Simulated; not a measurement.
# CdCl2, PBE: a self-consistent calculation at fixed positions

Program: an electronic-structure code (development build), plane waves with its own PAW datasets. The cell is a known structure type with other elements put in, then strained and with its atoms displaced. It was generated, and needn't be a real material.

## Input

Lengths are in Å, energies in eV and positions fractional. Keys for the starting density, mixing and convergence are left out.

```yaml
crystal:
  lattice:
    - [1.909151, 3.316454, 0.005721]
    - [-1.892846, 3.30704, 0.002284]
    - [-2.1e-05, -2.200546, 6.029111]
  atoms:
    - { symbol: Cd, position: [0.008398, 0.009267, 0.000552] }
    - { symbol: Cl, position: [0.221998, 0.272992, 0.756432] }
    - { symbol: Cl, position: [0.722115, 0.743336, 0.252652] }
kpoints:
  mp_grid: { grid: [6, 6, 3], shift: [0.5, 0.5, 0.5] }
magnetization:
  spin_polarized: false
scf:
  occupations: { method: fermi_dirac }
  lower_state_search: "off"
hamiltonian:
  pseudopotentials: { kind: paw }
  xc: pbe
basis:
  ecutwfc: 420
```

## Result

- Free energy: -10416.6862 eV per cell, -3472.2287 eV per atom (its zero depends on the PAW datasets)
- Energy extrapolated to zero smearing: -10416.6862 eV per cell
- Valence electrons: 34
- k-points at the start of the run: 54
- Spin: not polarised

Electrons near each atom are the smooth valence density's integral over a sphere (radii in Å: Cd 1.40, Cl 1.28). The spheres may overlap, only waves up to 11 Å⁻¹ are summed, and the values aren't ionic charges.

| Atom | Electrons |
|---|---|
| Cd 1 | 18.59 |
| Cl 2 | 6.21 |
| Cl 3 | 6.20 |

Long-wave Fourier components of the smooth valence density, as its integral over the cell times exp(-iG·r), in electrons:

| h k l | d, Å | Re | Im |
|---|---|---|---|
| 0 0 1 | 6.032 | 17.8 | -0.08 |
| 1 1 -1 | 3.256 | 14.6 | -1.41 |
| 1 0 0 | 3.252 | 14.1 | -0.74 |
| 0 1 0 | 3.237 | 13.3 | -0.78 |
| 1 1 0 | 3.112 | 6.37 | -2.45 |
| 1 0 -1 | 3.101 | 6.50 | -2.18 |
| 0 1 -1 | 3.093 | 6.37 | -0.58 |
| 0 0 2 | 3.016 | 6.48 | 0.31 |
| 1 0 1 | 2.672 | 18.1 | 0.16 |
| 1 1 -2 | 2.669 | 18.0 | -0.25 |
| 0 1 1 | 2.660 | 18.0 | -1.22 |
| 1 1 1 | 2.446 | 10.8 | -1.38 |
| 1 0 -2 | 2.437 | 11.2 | -0.58 |
| 0 1 -2 | 2.435 | 11.7 | -0.59 |

This state isn't known to be the ground state.
